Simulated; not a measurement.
# OH2, r2SCAN: a self-consistent calculation at fixed positions

Program: an electronic-structure code (development build), plane waves with its own PAW datasets. The system is an isolated atom, molecule or cluster in a periodic box.

## Input

Lengths are in Å, energies in eV and positions fractional. Keys for the starting density, mixing and convergence are left out.

```yaml
crystal:
  lattice:
    - [8.468064, 0.0, 0.0]
    - [0.0, 8.10896, 0.0]
    - [0.0, 0.0, 8.844157]
  atoms:
    - { symbol: O, position: [0.447267825, 0.492655453, 0.46644278] }
    - { symbol: H, position: [0.466823848, 0.532924958, 0.571751978] }
    - { symbol: H, position: [0.552732175, 0.467075042, 0.428248022] }
kpoints:
  mp_grid: { grid: [1, 1, 1], shift: [0.0, 0.0, 0.0] }
magnetization:
  spin_polarized: false
scf:
  occupations: { method: fermi_dirac }
  lower_state_search: "off"
hamiltonian:
  pseudopotentials: { kind: paw }
  xc: r2scan
basis:
  ecutwfc: 500
```

## Result

- Free energy: -600.3285 eV per cell, -200.1095 eV per atom (its zero depends on the PAW datasets)
- Energy extrapolated to zero smearing: -600.3285 eV per cell
- Valence electrons: 8
- k-points at the start of the run: 1
- Spin: not polarised

Electrons near each atom are the smooth valence density's integral over a sphere (radii in Å: O 0.95, H 0.66). The spheres may overlap, only waves up to 11 Å⁻¹ are summed, and the values aren't ionic charges.

| Atom | Electrons |
|---|---|
| O 1 | 5.94 |
| H 2 | 0.97 |
| H 3 | 1.03 |

Long-wave Fourier components of the smooth valence density, as its integral over the cell times exp(-iG·r), in electrons:

| h k l | d, Å | Re | Im |
|---|---|---|---|
| 0 0 1 | 8.844 | -7.40 | -1.33 |
| 1 0 0 | 8.468 | -7.23 | -1.98 |
| 0 1 0 | 8.109 | -7.51 | -0.29 |
| 1 0 1 | 6.117 | 6.39 | 3.04 |
| 1 0 -1 | 6.117 | 6.98 | 0.67 |
| 0 1 1 | 5.977 | 6.83 | 1.53 |
| 0 1 -1 | 5.977 | 7.08 | -0.98 |
| 1 1 0 | 5.857 | 6.76 | 2.12 |
| 1 -1 0 | 5.857 | 6.84 | 1.61 |
| 1 1 1 | 4.883 | -5.86 | -3.10 |
| 1 1 -1 | 4.883 | -6.65 | -0.88 |
| 1 -1 1 | 4.883 | -6.18 | -2.63 |
| 1 -1 -1 | 4.883 | -6.50 | -0.38 |
| 0 0 2 | 4.422 | 5.85 | 2.27 |

This state isn't known to be the ground state.
